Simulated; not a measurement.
# Si4Er2C3, PBE: a self-consistent calculation at fixed positions

Program: an electronic-structure code (development build), plane waves with its own PAW datasets. The cell is a crystal's, with a point defect. It was generated, and needn't be a real material.

## Input

Lengths are in Å, energies in eV and positions fractional. Keys for the starting density, mixing and convergence are left out.

```yaml
crystal:
  lattice:
    - [5.964699, 0.005139, -0.077117]
    - [0.005139, 5.867367, -0.017455]
    - [-0.050706, -0.011477, 3.968676]
  atoms:
    - { symbol: Si, position: [0.354072, 0.860875, 0.492191] }
    - { symbol: Si, position: [0.137165, 0.361374, 0.506418] }
    - { symbol: Si, position: [0.644895, 0.143354, 0.505017] }
    - { symbol: Si, position: [0.859791, 0.641863, 0.498781] }
    - { symbol: Er, position: [0.992823, 0.996782, 0.987512] }
    - { symbol: Er, position: [0.507158, 0.499917, 0.015087] }
    - { symbol: C, position: [0.170716, 0.666624, 0.486703] }
    - { symbol: C, position: [0.335916, 0.166414, 0.507521] }
    - { symbol: C, position: [0.656115, 0.839966, 0.503438] }
kpoints:
  mp_grid: { grid: [3, 3, 5], shift: [0.5, 0.0, 0.5] }
magnetization:
  spin_polarized: false
scf:
  occupations: { method: fermi_dirac }
  lower_state_search: "off"
hamiltonian:
  pseudopotentials: { kind: paw }
  xc: pbe
basis:
  ecutwfc: 420
```

## Result

- Free energy: -27464.3516 eV per cell, -3051.5946 eV per atom (its zero depends on the PAW datasets)
- Energy extrapolated to zero smearing: -27463.8386 eV per cell
- Valence electrons: 72
- k-points at the start of the run: 23
- Spin: not polarised

Electrons near each atom are the smooth valence density's integral over a sphere (radii in Å: Si 1.40, Er 1.40, C 1.06). The spheres may overlap, only waves up to 11 Å⁻¹ are summed, and the values aren't ionic charges.

| Atom | Electrons |
|---|---|
| Si 1 | 5.18 |
| Si 2 | 4.53 |
| Si 3 | 4.18 |
| Si 4 | 4.40 |
| Er 5 | 20.06 |
| Er 6 | 20.04 |
| C 7 | 4.33 |
| C 8 | 4.28 |
| C 9 | 4.29 |

Long-wave Fourier components of the smooth valence density, as its integral over the cell times exp(-iG·r), in electrons:

| h k l | d, Å | Re | Im |
|---|---|---|---|
| 1 0 0 | 5.963 | -1.86 | -1.26 |
| 0 1 0 | 5.867 | 1.81 | 3.19 |
| 1 1 0 | 4.186 | 26.8 | 2.84 |
| 1 -1 0 | 4.179 | 30.7 | -0.22 |
| 0 0 1 | 3.968 | 17.0 | -0.29 |
| 1 0 -1 | 3.343 | 1.70 | 1.26 |
| 0 1 -1 | 3.296 | -1.77 | -4.77 |
| 0 1 1 | 3.278 | -1.01 | 0.94 |
| 1 0 1 | 3.265 | 1.34 | 6.28 |
| 2 0 0 | 2.982 | 24.4 | -2.16 |
| 0 2 0 | 2.934 | 24.3 | -1.41 |
| 1 1 -1 | 2.912 | 33.5 | -1.06 |
| 1 -1 -1 | 2.897 | 30.2 | -0.51 |
| 1 -1 1 | 2.858 | 29.7 | -0.39 |

This state isn't known to be the ground state.
